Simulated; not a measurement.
# CeCu4Ga8, r2SCAN: a self-consistent calculation at fixed positions

Program: an electronic-structure code (development build), plane waves with its own PAW datasets. The cell is a known structure type with other elements put in, at an estimated volume. It was generated, and needn't be a real material.

## Input

Lengths are in Å, energies in eV and positions fractional. Keys for the starting density, mixing and convergence are left out.

```yaml
crystal:
  lattice:
    - [0.0, 0.0, 5.154915]
    - [4.326798, -4.326798, 2.577457]
    - [4.326798, 4.326798, -2.577457]
  atoms:
    - { symbol: Ce, position: [0.0, 0.0, 0.0] }
    - { symbol: Cu, position: [0.5, 0.0, 0.5] }
    - { symbol: Cu, position: [0.5, 0.5, 0.0] }
    - { symbol: Cu, position: [0.0, 0.0, 0.5] }
    - { symbol: Cu, position: [0.0, 0.5, 0.0] }
    - { symbol: Ga, position: [0.0, 0.34633, 0.34633] }
    - { symbol: Ga, position: [0.34633, 0.65367, 0.34633] }
    - { symbol: Ga, position: [0.0, 0.65367, 0.65367] }
    - { symbol: Ga, position: [0.65367, 0.34633, 0.65367] }
    - { symbol: Ga, position: [0.5, 0.78473, 0.78473] }
    - { symbol: Ga, position: [0.28473, 0.21527, 0.78473] }
    - { symbol: Ga, position: [0.5, 0.21527, 0.21527] }
    - { symbol: Ga, position: [0.71527, 0.78473, 0.21527] }
kpoints:
  mp_grid: { grid: [4, 3, 3], shift: [0.0, 0.5, 0.5] }
magnetization:
  spin_polarized: false
scf:
  occupations: { method: fermi_dirac }
  lower_state_search: standard
hamiltonian:
  pseudopotentials: { kind: paw }
  xc: r2scan
basis:
  ecutwfc: 500
```

## Result

- Free energy: -63439.7230 eV per cell, -4879.9787 eV per atom (its zero depends on the PAW datasets)
- Energy extrapolated to zero smearing: -63439.6063 eV per cell
- Valence electrons: 192
- k-points at the start of the run: 14
- Spin: not polarised

Electrons near each atom are the smooth valence density's integral over a sphere (radii in Å: Ce 1.40, Cu 1.40, Ga 1.40). The spheres may overlap, only waves up to 11 Å⁻¹ are summed, and the values aren't ionic charges.

| Atom | Electrons |
|---|---|
| Ce 1 | 9.46 |
| Cu 2 | 18.91 |
| Cu 3 | 18.91 |
| Cu 4 | 18.91 |
| Cu 5 | 18.91 |
| Ga 6 | 12.18 |
| Ga 7 | 12.17 |
| Ga 8 | 12.18 |
| Ga 9 | 12.17 |
| Ga 10 | 12.36 |
| Ga 11 | 12.36 |
| Ga 12 | 12.36 |
| Ga 13 | 12.36 |

Long-wave Fourier components of the smooth valence density, as its integral over the cell times exp(-iG·r), in electrons:

| h k l | d, Å | Re | Im |
|---|---|---|---|
| 0 0 1 | 6.119 | -7.20 | 0.00 |
| 0 1 0 | 6.119 | -7.20 | 0.00 |
| 1 0 0 | 4.429 | -9.44 | 0.00 |
| 1 1 -1 | 4.429 | -9.44 | 0.00 |
| 1 0 -1 | 4.429 | -9.45 | 0.00 |
| 1 1 0 | 4.429 | -9.45 | 0.00 |
| 0 1 1 | 4.327 | -43.1 | 0.00 |
| 0 1 -1 | 4.327 | -43.1 | 0.00 |
| 1 0 1 | 3.095 | 0.43 | 0.00 |
| 1 0 -2 | 3.095 | 0.42 | 0.00 |
| 1 1 1 | 3.095 | 0.43 | 0.00 |
| 1 1 -2 | 3.095 | 0.42 | 0.00 |
| 1 2 0 | 3.095 | 0.42 | 0.00 |
| 1 2 -1 | 3.095 | 0.42 | 0.00 |

This state isn't known to be the ground state.
